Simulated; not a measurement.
# S4La2Ag2, BLYP: a self-consistent calculation at fixed positions

Program: an electronic-structure code (development build), plane waves with its own PAW datasets. The cell is a known structure type with other elements put in, then strained and with its atoms displaced. It was generated, and needn't be a real material.

## Input

Lengths are in Å, energies in eV and positions fractional. Keys for the starting density, mixing and convergence are left out.

```yaml
crystal:
  lattice:
    - [0.02832, 8.001201, -0.068029]
    - [7.933036, 0.02832, 0.043793]
    - [3.946644, 4.06763, -6.140543]
  atoms:
    - { symbol: S, position: [0.807827, 0.786458, 0.438199] }
    - { symbol: S, position: [0.526156, 0.00023, 0.977534] }
    - { symbol: La, position: [0.976737, 0.990961, 0.016761] }
    - { symbol: La, position: [0.720989, 0.205884, 0.523072] }
    - { symbol: Ag, position: [0.546738, 0.529242, 0.889233] }
    - { symbol: Ag, position: [0.292596, 0.83272, 0.399767] }
    - { symbol: S, position: [0.260047, 0.227705, 0.525754] }
    - { symbol: S, position: [0.936447, 0.475829, 0.081286] }
kpoints:
  mp_grid: { grid: [3, 3, 3], shift: [0.0, 0.5, 0.5] }
magnetization:
  spin_polarized: false
scf:
  occupations: { method: fermi_dirac }
  lower_state_search: "off"
hamiltonian:
  pseudopotentials: { kind: paw }
  xc: blyp
basis:
  ecutwfc: 420
```

## Result

- Free energy: -31380.7005 eV per cell, -3922.5876 eV per atom (its zero depends on the PAW datasets)
- Energy extrapolated to zero smearing: -31380.6980 eV per cell
- Valence electrons: 84
- k-points at the start of the run: 14
- Spin: not polarised

Electrons near each atom are the smooth valence density's integral over a sphere (radii in Å: S 1.32, La 1.40, Ag 1.40). The spheres may overlap, only waves up to 11 Å⁻¹ are summed, and the values aren't ionic charges.

| Atom | Electrons |
|---|---|
| S 1 | 5.22 |
| S 2 | 5.17 |
| La 3 | 8.07 |
| La 4 | 8.07 |
| Ag 5 | 17.69 |
| Ag 6 | 17.74 |
| S 7 | 5.06 |
| S 8 | 5.15 |

Long-wave Fourier components of the smooth valence density, as its integral over the cell times exp(-iG·r), in electrons:

| h k l | d, Å | Re | Im |
|---|---|---|---|
| 1 0 1 | 6.752 | -11.9 | 0.88 |
| 0 1 0 | 6.693 | 4.14 | 9.60 |
| 1 0 0 | 6.647 | -13.1 | 0.26 |
| 0 1 1 | 6.625 | -4.77 | -14.9 |
| 0 0 1 | 6.128 | -0.94 | -1.81 |
| 1 1 1 | 5.653 | 0.00 | 3.06 |
| 1 -1 0 | 5.613 | 0.46 | -6.68 |
| 1 -1 1 | 4.181 | 18.2 | 20.2 |
| 1 1 2 | 4.164 | 18.9 | 21.5 |
| 1 1 0 | 4.146 | 20.3 | -13.2 |
| 1 -1 -1 | 4.098 | 21.8 | -14.4 |
| 2 0 1 | 4.000 | 56.1 | 3.32 |
| 0 2 1 | 3.966 | 54.1 | 1.15 |
| 1 0 2 | 3.664 | 7.49 | -18.4 |

This state isn't known to be the ground state.
